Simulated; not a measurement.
# Mn2V4O8, r2SCAN: a self-consistent calculation at fixed positions

Program: an electronic-structure code (development build), plane waves with its own PAW datasets. The cell matches entry 9014940 of the Crystallography Open Database, at 0.997 times its volume per atom.

## Input

Lengths are in Å, energies in eV and positions fractional. Keys for the starting density, mixing and convergence are left out.

```yaml
crystal:
  lattice:
    - [0.0, 4.255684, 4.255684]
    - [4.255684, 0.0, 4.255684]
    - [4.255684, 4.255684, 0.0]
  atoms:
    - { symbol: Mn, position: [0.0, 0.0, 0.0] }
    - { symbol: Mn, position: [0.25, 0.25, 0.25] }
    - { symbol: V, position: [0.625, 0.625, 0.625] }
    - { symbol: V, position: [0.125, 0.625, 0.625] }
    - { symbol: V, position: [0.625, 0.625, 0.125] }
    - { symbol: V, position: [0.625, 0.125, 0.625] }
    - { symbol: O, position: [0.3883, 0.3883, 0.3883] }
    - { symbol: O, position: [0.4149, 0.8617, 0.8617] }
    - { symbol: O, position: [0.3883, 0.3883, 0.8351] }
    - { symbol: O, position: [0.8617, 0.4149, 0.8617] }
    - { symbol: O, position: [0.8351, 0.3883, 0.3883] }
    - { symbol: O, position: [0.8617, 0.8617, 0.8617] }
    - { symbol: O, position: [0.3883, 0.8351, 0.3883] }
    - { symbol: O, position: [0.8617, 0.8617, 0.4149] }
kpoints:
  mp_grid: { grid: [4, 4, 4], shift: [0.0, 0.0, 0.0] }
magnetization:
  spin_polarized: false
scf:
  occupations: { method: fermi_dirac, width: 0.1414 }
  lower_state_search: "off"
hamiltonian:
  pseudopotentials: { kind: paw }
  xc: r2scan
basis:
  ecutwfc: 500
```

## Result

- Free energy: -24028.8999 eV per cell, -1716.3500 eV per atom (its zero depends on the PAW datasets)
- Energy extrapolated to zero smearing: -24028.3024 eV per cell
- Valence electrons: 130
- k-points at the start of the run: 8
- Spin: not polarised

Electrons near each atom are the smooth valence density's integral over a sphere (radii in Å: Mn 1.40, V 1.40, O 0.95). The spheres may overlap, only waves up to 11 Å⁻¹ are summed, and the values aren't ionic charges.

| Atom | Electrons |
|---|---|
| Mn 1 | 14.46 |
| Mn 2 | 14.46 |
| V 3 | 12.78 |
| V 4 | 12.78 |
| V 5 | 12.78 |
| V 6 | 12.78 |
| O 7 | 5.76 |
| O 8 | 5.76 |
| O 9 | 5.76 |
| O 10 | 5.76 |
| O 11 | 5.76 |
| O 12 | 5.76 |
| O 13 | 5.76 |
| O 14 | 5.76 |

Long-wave Fourier components of the smooth valence density, as its integral over the cell times exp(-iG·r), in electrons:

| h k l | d, Å | Re | Im |
|---|---|---|---|
| 0 0 1 | 4.914 | -6.10 | 6.10 |
| 0 1 0 | 4.914 | -6.10 | 6.10 |
| 1 0 0 | 4.914 | -6.10 | 6.10 |
| 1 1 1 | 4.914 | -6.10 | -6.10 |
| 1 2 1 | 3.009 | 21.7 | 0.00 |
| 2 1 1 | 3.009 | 21.7 | 0.00 |
| 0 1 -1 | 3.009 | 21.7 | 0.00 |
| 1 0 -1 | 3.009 | 21.7 | 0.00 |
| 1 1 2 | 3.009 | 21.7 | 0.00 |
| 1 -1 0 | 3.009 | 21.7 | 0.00 |
| 0 1 2 | 2.566 | 18.8 | 18.8 |
| 0 2 1 | 2.566 | 18.8 | 18.8 |
| 1 0 2 | 2.566 | 18.8 | 18.8 |
| 1 1 -1 | 2.566 | 18.8 | -18.8 |

This state isn't known to be the ground state.
